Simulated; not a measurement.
# Sn6Hf10, r2SCAN: a self-consistent calculation at fixed positions

Program: an electronic-structure code (development build), plane waves with its own PAW datasets. The cell is strained, with displaced atoms. It was generated, and needn't be a real material.

## Input

Lengths are in Å, energies in eV and positions fractional. Keys for the starting density, mixing and convergence are left out.

```yaml
crystal:
  lattice:
    - [8.615953, -0.140243, -0.047743]
    - [-4.42943, 7.38113, 0.131866]
    - [-0.032701, 0.085412, 5.552594]
  atoms:
    - { symbol: Sn, position: [0.639289, 0.015961, 0.239476] }
    - { symbol: Sn, position: [0.621185, 0.614587, 0.752269] }
    - { symbol: Sn, position: [0.986487, 0.604177, 0.266585] }
    - { symbol: Sn, position: [0.396852, 0.005403, 0.746396] }
    - { symbol: Sn, position: [0.385417, 0.390947, 0.262658] }
    - { symbol: Sn, position: [0.00057, 0.388613, 0.758094] }
    - { symbol: Hf, position: [0.328518, 0.671308, 0.974058] }
    - { symbol: Hf, position: [0.687179, 0.334371, 0.493831] }
    - { symbol: Hf, position: [0.666081, 0.332392, 0.003753] }
    - { symbol: Hf, position: [0.326946, 0.670676, 0.492658] }
    - { symbol: Hf, position: [0.241393, 0.007867, 0.251572] }
    - { symbol: Hf, position: [0.231644, 0.231037, 0.757241] }
    - { symbol: Hf, position: [0.008904, 0.232435, 0.247122] }
    - { symbol: Hf, position: [0.762961, 0.99734, 0.739225] }
    - { symbol: Hf, position: [0.765026, 0.765681, 0.25713] }
    - { symbol: Hf, position: [0.000315, 0.755508, 0.754493] }
kpoints:
  mp_grid: { grid: [3, 3, 3], shift: [0.0, 0.0, 0.0] }
magnetization:
  spin_polarized: false
scf:
  occupations: { method: gaussian, width: 0.0987 }
  lower_state_search: "off"
hamiltonian:
  pseudopotentials: { kind: paw }
  xc: r2scan
basis:
  ecutwfc: 500
```

## Result

- Free energy: -193567.5170 eV per cell, -12097.9698 eV per atom (its zero depends on the PAW datasets)
- Energy extrapolated to zero smearing: -193567.4815 eV per cell
- Valence electrons: 344
- k-points at the start of the run: 14
- Spin: not polarised

Electrons near each atom are the smooth valence density's integral over a sphere (radii in Å: Sn 1.40, Hf 1.40). The spheres may overlap, only waves up to 11 Å⁻¹ are summed, and the values aren't ionic charges.

| Atom | Electrons |
|---|---|
| Sn 1 | 12.61 |
| Sn 2 | 12.55 |
| Sn 3 | 12.62 |
| Sn 4 | 12.57 |
| Sn 5 | 12.54 |
| Sn 6 | 12.61 |
| Hf 7 | 24.11 |
| Hf 8 | 24.19 |
| Hf 9 | 24.14 |
| Hf 10 | 24.10 |
| Hf 11 | 23.80 |
| Hf 12 | 23.79 |
| Hf 13 | 23.90 |
| Hf 14 | 23.85 |
| Hf 15 | 23.82 |
| Hf 16 | 23.84 |

Long-wave Fourier components of the smooth valence density, as its integral over the cell times exp(-iG·r), in electrons:

| h k l | d, Å | Re | Im |
|---|---|---|---|
| 1 -1 0 | 7.527 | -8.09 | 0.22 |
| 1 0 0 | 7.316 | 0.81 | 2.61 |
| 0 1 0 | 7.306 | -3.99 | -1.75 |
| 0 0 1 | 5.551 | -1.84 | 1.27 |
| 1 -1 -1 | 4.521 | 3.83 | 3.22 |
| 0 1 1 | 4.485 | -5.75 | -3.65 |
| 1 0 1 | 4.434 | 1.25 | -3.73 |
| 1 -1 1 | 4.415 | -0.38 | -5.79 |
| 1 0 -1 | 4.409 | -5.27 | -1.93 |
| 0 1 -1 | 4.357 | 6.33 | -1.32 |
| 2 -1 0 | 4.306 | 23.1 | -1.90 |
| 1 -2 0 | 4.300 | 24.0 | 4.98 |
| 1 1 0 | 4.181 | 17.6 | -1.69 |
| 2 -2 0 | 3.764 | -44.3 | 4.52 |

This state isn't known to be the ground state.
